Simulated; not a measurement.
# La2Cu4, a composed functional: a self-consistent calculation at fixed positions

Program: an electronic-structure code (development build), plane waves with its own PAW datasets. The cell is a known structure type with other elements put in, at an estimated volume. It was generated, and needn't be a real material.

## Input

Lengths are in Å, energies in eV and positions fractional. Keys for the starting density, mixing and convergence are left out.

```yaml
crystal:
  lattice:
    - [0.0, 3.774562, 3.774562]
    - [3.774562, 0.0, 3.774562]
    - [3.774562, 3.774562, 0.0]
  atoms:
    - { symbol: La, position: [0.0, 0.0, 0.0] }
    - { symbol: La, position: [0.25, 0.25, 0.25] }
    - { symbol: Cu, position: [0.625, 0.625, 0.625] }
    - { symbol: Cu, position: [0.125, 0.625, 0.625] }
    - { symbol: Cu, position: [0.625, 0.625, 0.125] }
    - { symbol: Cu, position: [0.625, 0.125, 0.625] }
kpoints:
  mp_grid: { grid: [3, 3, 3], shift: [0, 0, 0] }
magnetization:
  spin_polarized: false
scf:
  occupations: { method: fermi_dirac }
hamiltonian:
  pseudopotentials: { kind: paw }
  xc:
    exchange: pbe
    correlation: pbe
    exx: { coeff: 0.137, omega: 0.198 }
basis:
  ecutwfc: 420
```

## Result

The hybrid ran on the mesh above. Its free energy and density were then corrected to a 4×4×4 mesh, by adding the change that a PBE run showed between the two meshes.

- Free energy: -39003.6163 eV per cell, -6500.6027 eV per atom (its zero depends on the PAW datasets)
- Valence electrons: 98
- k-points at the start of the run: 4
- Spin: not polarised

Electrons near each atom are the smooth valence density's integral over a sphere (radii in Å: La 1.40, Cu 1.40). The spheres may overlap, only waves up to 11 Å⁻¹ are summed, and the values aren't ionic charges.

| Atom | Electrons |
|---|---|
| La 1 | 8.53 |
| La 2 | 8.53 |
| Cu 3 | 18.61 |
| Cu 4 | 18.61 |
| Cu 5 | 18.61 |
| Cu 6 | 18.61 |

Long-wave Fourier components of the smooth valence density, as the integral over the cell of the density times exp(-iG·r), in electrons:

| h k l | d, Å | Re | Im |
|---|---|---|---|
| 0 0 1 | 4.359 | -17.0 | 17.0 |
| 0 1 0 | 4.359 | -17.0 | 17.0 |
| 1 0 0 | 4.359 | -17.0 | 17.0 |
| 1 1 1 | 4.359 | -17.0 | -17.0 |
| 0 1 -1 | 2.669 | 6.29 | 0.00 |
| 1 0 -1 | 2.669 | 6.29 | 0.00 |
| 1 1 2 | 2.669 | 6.29 | 0.00 |
| 1 2 1 | 2.669 | 6.29 | 0.00 |
| 1 -1 0 | 2.669 | 6.29 | 0.00 |
| 2 1 1 | 2.669 | 6.29 | 0.00 |
| 0 1 2 | 2.276 | 19.8 | 19.8 |
| 0 2 1 | 2.276 | 19.8 | 19.8 |
| 1 0 2 | 2.276 | 19.8 | 19.8 |
| 1 1 -1 | 2.276 | 19.8 | -19.8 |

This state isn't known to be the ground state.
